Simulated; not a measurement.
# Sr3V2O8, r2SCAN: a self-consistent calculation at fixed positions

Program: an electronic-structure code (development build), plane waves with its own PAW datasets. The cell is strained, with displaced atoms. It was generated, and needn't be a real material.

## Input

Lengths are in Å, energies in eV and positions fractional. Keys for the starting density, mixing and convergence are left out.

```yaml
crystal:
  lattice:
    - [2.88031152, 1.74784648, 6.79500676]
    - [-2.87132328, 1.64143213, 6.81701033]
    - [-0.08766351, -3.20797944, 6.76209669]
  atoms:
    - { symbol: Sr, position: [0.01487461, 0.99399639, 0.99126171] }
    - { symbol: Sr, position: [0.80858868, 0.79967734, 0.79455747] }
    - { symbol: Sr, position: [0.19956393, 0.2121342, 0.19707811] }
    - { symbol: V, position: [0.59424131, 0.59673671, 0.58832278] }
    - { symbol: V, position: [0.40298749, 0.40771201, 0.40974311] }
    - { symbol: O, position: [0.67989282, 0.68517134, 0.65862816] }
    - { symbol: O, position: [0.30546004, 0.3342324, 0.32998658] }
    - { symbol: O, position: [0.72571826, 0.24722282, 0.72947518] }
    - { symbol: O, position: [0.74132445, 0.711751, 0.24071938] }
    - { symbol: O, position: [0.2352853, 0.75307853, 0.71473012] }
    - { symbol: O, position: [0.27461013, 0.7529866, 0.26579118] }
    - { symbol: O, position: [0.74322536, 0.27498355, 0.28188669] }
    - { symbol: O, position: [0.26359581, 0.25820327, 0.77075533] }
kpoints:
  mp_grid: { grid: [4, 4, 4], shift: [0.0, 0.0, 0.0] }
magnetization:
  spin_polarized: false
scf:
  occupations: { method: fermi_dirac }
  lower_state_search: "off"
hamiltonian:
  pseudopotentials: { kind: paw }
  xc: r2scan
basis:
  ecutwfc: 500
```

## Result

- Free energy: -21067.4573 eV per cell, -1620.5736 eV per atom (its zero depends on the PAW datasets)
- Energy extrapolated to zero smearing: -21067.4573 eV per cell
- Valence electrons: 104
- k-points at the start of the run: 36
- Spin: not polarised

Electrons near each atom are the smooth valence density's integral over a sphere (radii in Å: Sr 1.40, V 1.40, O 0.95). The spheres may overlap, only waves up to 11 Å⁻¹ are summed, and the values aren't ionic charges.

| Atom | Electrons |
|---|---|
| Sr 1 | 7.97 |
| Sr 2 | 7.98 |
| Sr 3 | 7.98 |
| V 4 | 15.21 |
| V 5 | 15.26 |
| O 6 | 5.75 |
| O 7 | 5.73 |
| O 8 | 5.78 |
| O 9 | 5.79 |
| O 10 | 5.73 |
| O 11 | 5.80 |
| O 12 | 5.78 |
| O 13 | 5.76 |

Long-wave Fourier components of the smooth valence density, as its integral over the cell times exp(-iG·r), in electrons:

| h k l | d, Å | Re | Im |
|---|---|---|---|
| 1 1 1 | 6.790 | 0.58 | 0.56 |
| 1 0 0 | 4.896 | -12.0 | -1.14 |
| 0 1 0 | 4.762 | -13.7 | 0.56 |
| 0 0 1 | 4.744 | -14.7 | 0.12 |
| 0 1 1 | 4.514 | 8.79 | 2.42 |
| 1 1 0 | 4.447 | 7.15 | -0.69 |
| 1 0 1 | 4.373 | 8.43 | -0.53 |
| 2 1 1 | 3.587 | -15.1 | -0.82 |
| 1 2 1 | 3.552 | -14.8 | -0.01 |
| 1 1 2 | 3.499 | -15.3 | -0.26 |
| 2 2 2 | 3.395 | -23.2 | -0.59 |
| 1 2 2 | 3.166 | 21.3 | -1.17 |
| 2 2 1 | 3.161 | 20.9 | -0.69 |
| 2 1 2 | 3.103 | 19.8 | -1.12 |

This state isn't known to be the ground state.
